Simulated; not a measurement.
# Bi3Ba2, PBE0: a self-consistent calculation at fixed positions

Program: an electronic-structure code (development build), plane waves with its own PAW datasets. The cell matches entry 4311686 of the Crystallography Open Database, at 1.021 times its volume per atom.

## Input

Lengths are in Å, energies in eV and positions fractional. Keys for the starting density, mixing and convergence are left out.

```yaml
crystal:
  lattice:
    - [-2.426308, 4.022699, 5.026234]
    - [4.852617, 0.0, 0.0]
    - [2.426308, 4.022699, -5.026234]
  atoms:
    - { symbol: Bi, position: [0.0, 0.0, 0.0] }
    - { symbol: Bi, position: [0.7032, 0.5, 0.7032] }
    - { symbol: Bi, position: [0.2968, 0.5, 0.2968] }
    - { symbol: Ba, position: [0.7245, 0.2245, 0.2755] }
    - { symbol: Ba, position: [0.2755, 0.7755, 0.7245] }
kpoints:
  mp_grid: { grid: [2, 3, 2], shift: [0, 0, 0] }
magnetization:
  spin_polarized: false
scf:
  occupations: { method: cold, width: 0.224 }
hamiltonian:
  pseudopotentials: { kind: paw }
  xc: pbe0
basis:
  ecutwfc: 420
```

## Result

The hybrid ran on the mesh above. Its free energy and density were then corrected to a 3×4×3 mesh, by adding the change that a PBE run showed between the two meshes.

- Free energy: -49102.6185 eV per cell, -9820.5237 eV per atom (its zero depends on the PAW datasets)
- Valence electrons: 65
- k-points at the start of the run: 6
- Spin: not polarised

Electrons near each atom are the smooth valence density's integral over a sphere (radii in Å: Bi 1.40, Ba 1.40). The spheres may overlap, only waves up to 11 Å⁻¹ are summed, and the values aren't ionic charges.

| Atom | Electrons |
|---|---|
| Bi 1 | 12.78 |
| Bi 2 | 12.89 |
| Bi 3 | 12.89 |
| Ba 4 | 7.33 |
| Ba 5 | 7.33 |

Long-wave Fourier components of the smooth valence density, as its integral over the cell times exp(-iG·r), in electrons:

| h k l | d, Å | Re | Im |
|---|---|---|---|
| 0 0 1 | 6.281 | 2.97 | 0.00 |
| 1 0 0 | 6.281 | 2.97 | 0.00 |
| 1 0 -1 | 5.026 | 22.8 | 0.00 |
| 0 1 0 | 4.370 | -9.11 | 0.00 |
| 1 -1 -1 | 4.370 | -9.11 | 0.00 |
| 0 1 1 | 4.155 | 5.96 | 0.00 |
| 1 -1 0 | 4.155 | 5.96 | 0.00 |
| 1 0 1 | 4.023 | 3.41 | 0.00 |
| 1 -1 -2 | 3.203 | 20.5 | 0.00 |
| 2 -1 -1 | 3.203 | 20.5 | 0.00 |
| 0 1 -1 | 3.203 | 20.5 | 0.00 |
| 1 1 0 | 3.203 | 20.5 | 0.00 |
| 0 0 2 | 3.141 | -12.6 | 0.00 |
| 2 0 0 | 3.141 | -12.6 | 0.00 |

This state isn't known to be the ground state.
